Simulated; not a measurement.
# NiC4O4, a composed functional: a self-consistent calculation at fixed positions

Program: an electronic-structure code (development build), plane waves with its own PAW datasets. The system is an isolated atom, molecule or cluster in a periodic box.

## Input

Lengths are in Å, energies in eV and positions fractional. Keys for the starting density, mixing and convergence are left out.

```yaml
crystal:
  lattice:
    - [17.591858, 0.0, 0.0]
    - [0.0, 17.591858, 0.0]
    - [0.0, 0.0, 17.591858]
  atoms:
    - { symbol: Ni, position: [0.5, 0.5, 0.5], spin: 2 }
    - { symbol: C, position: [0.611730939, 0.5, 0.5] }
    - { symbol: O, position: [0.67710209, 0.5, 0.5] }
    - { symbol: C, position: [0.5, 0.611730939, 0.5] }
    - { symbol: O, position: [0.5, 0.67710209, 0.5] }
    - { symbol: C, position: [0.388269061, 0.5, 0.5] }
    - { symbol: O, position: [0.32289791, 0.5, 0.5] }
    - { symbol: C, position: [0.5, 0.388269061, 0.5] }
    - { symbol: O, position: [0.5, 0.32289791, 0.5] }
kpoints:
  mp_grid: { grid: [1, 1, 1], shift: [0.0, 0.0, 0.0] }
magnetization:
  spin_polarized: true
scf:
  occupations: { method: gaussian, width: 0.1625 }
hamiltonian:
  pseudopotentials: { kind: paw }
  xc: { exchange: b88, correlation: pbe }
basis:
  ecutwfc: 420
```

## Result

- Free energy: -9122.7970 eV per cell, -1013.6441 eV per atom (its zero depends on the PAW datasets)
- Energy extrapolated to zero smearing: -9122.7928 eV per cell
- Valence electrons: 58
- k-points at the start of the run: 1
- Spin: collinear
- Total spin moment of the cell: about 2.0 μB

Electrons near each atom are the smooth valence density's integral over a sphere (radii in Å: Ni 1.38, C 1.06, O 0.95). The spheres may overlap, only waves up to 11 Å⁻¹ are summed, and the values aren't ionic charges. The spin moments are the program's own, from other spheres that don't overlap.

| Atom | Electrons | Spin moment, μB |
|---|---|---|
| Ni 1 | 18.09 | 0.69 |
| C 2 | 4.77 | 0.04 |
| O 3 | 5.97 | 0.03 |
| C 4 | 4.77 | 0.04 |
| O 5 | 5.97 | 0.03 |
| C 6 | 4.77 | 0.04 |
| O 7 | 5.97 | 0.03 |
| C 8 | 4.77 | 0.04 |
| O 9 | 5.97 | 0.03 |

Long-wave Fourier components of the smooth valence density, as its integral over the cell times exp(-iG·r), in electrons:

| h k l | d, Å | Re | Im |
|---|---|---|---|
| 0 0 1 | 17.592 | -57.3 | 0.00 |
| 0 1 0 | 17.592 | -48.8 | 0.00 |
| 1 0 0 | 17.592 | -48.8 | 0.00 |
| 0 1 1 | 12.439 | 48.1 | 0.00 |
| 0 1 -1 | 12.439 | 48.1 | 0.00 |
| 1 0 1 | 12.439 | 48.1 | 0.00 |
| 1 0 -1 | 12.439 | 48.1 | 0.00 |
| 1 1 0 | 12.439 | 39.7 | 0.00 |
| 1 -1 0 | 12.439 | 39.7 | 0.00 |
| 1 1 1 | 10.157 | -39.2 | 0.00 |
| 1 1 -1 | 10.157 | -39.2 | 0.00 |
| 1 -1 1 | 10.157 | -39.2 | 0.00 |
| 1 -1 -1 | 10.157 | -39.2 | 0.00 |
| 0 0 2 | 8.796 | 55.1 | 0.00 |

This state isn't known to be the ground state.
